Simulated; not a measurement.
# CaSc3Ru4, PBE: a self-consistent calculation at fixed positions

Program: an electronic-structure code (development build), plane waves with its own PAW datasets. The cell is a crystal's, with a point defect. It was generated, and needn't be a real material.

## Input

Lengths are in Å, energies in eV and positions fractional. Keys for the starting density, mixing and convergence are left out.

```yaml
crystal:
  lattice:
    - [3.345738, -0.008486, -3.348632]
    - [-0.009216, 6.641147, 0.007756]
    - [3.342636, -0.00073, 3.34553]
  atoms:
    - { symbol: Ca, position: [0.969077, 0.245596, 0.477275] }
    - { symbol: Sc, position: [0.017255, 0.756868, 0.465926] }
    - { symbol: Sc, position: [0.510015, 0.21846, 0.00354] }
    - { symbol: Sc, position: [0.469229, 0.759043, 0.002608] }
    - { symbol: Ru, position: [0.001164, 0.950987, 0.01953] }
    - { symbol: Ru, position: [0.046558, 0.525367, 0.020368] }
    - { symbol: Ru, position: [0.528288, 0.978445, 0.469177] }
    - { symbol: Ru, position: [0.454805, 0.506611, 0.515505] }
kpoints:
  mp_grid: { grid: [4, 3, 4], shift: [0.0, 0.0, 0.5] }
magnetization:
  spin_polarized: false
scf:
  occupations: { method: fermi_dirac }
  lower_state_search: "off"
hamiltonian:
  pseudopotentials: { kind: paw }
  xc: pbe
basis:
  ecutwfc: 420
```

## Result

- Free energy: -31739.6149 eV per cell, -3967.4519 eV per atom (its zero depends on the PAW datasets)
- Energy extrapolated to zero smearing: -31739.4709 eV per cell
- Valence electrons: 107
- k-points at the start of the run: 24
- Spin: not polarised

Electrons near each atom are the smooth valence density's integral over a sphere (radii in Å: Ca 1.40, Sc 1.40, Ru 1.40). The spheres may overlap, only waves up to 11 Å⁻¹ are summed, and the values aren't ionic charges.

| Atom | Electrons |
|---|---|
| Ca 1 | 8.74 |
| Sc 2 | 9.92 |
| Sc 3 | 9.55 |
| Sc 4 | 9.90 |
| Ru 5 | 15.18 |
| Ru 6 | 15.06 |
| Ru 7 | 15.11 |
| Ru 8 | 14.97 |

Long-wave Fourier components of the smooth valence density, as its integral over the cell times exp(-iG·r), in electrons:

| h k l | d, Å | Re | Im |
|---|---|---|---|
| 0 1 0 | 6.641 | 2.48 | 10.3 |
| 1 0 0 | 4.734 | -0.70 | -5.79 |
| 0 0 1 | 4.729 | 1.20 | -7.78 |
| 1 -1 0 | 3.861 | -6.02 | 4.46 |
| 0 1 -1 | 3.853 | -0.27 | 6.24 |
| 0 1 1 | 3.852 | 2.86 | -0.61 |
| 1 1 0 | 3.848 | 2.99 | 12.8 |
| 1 0 -1 | 3.347 | 14.4 | 0.27 |
| 1 0 1 | 3.344 | 14.9 | -7.04 |
| 0 2 0 | 3.321 | 13.2 | 3.12 |
| 1 -1 -1 | 2.992 | -1.79 | -10.1 |
| 1 -1 1 | 2.990 | -2.86 | -3.92 |
| 1 1 -1 | 2.986 | -2.81 | 1.22 |
| 1 1 1 | 2.984 | -0.07 | 5.98 |

This state isn't known to be the ground state.
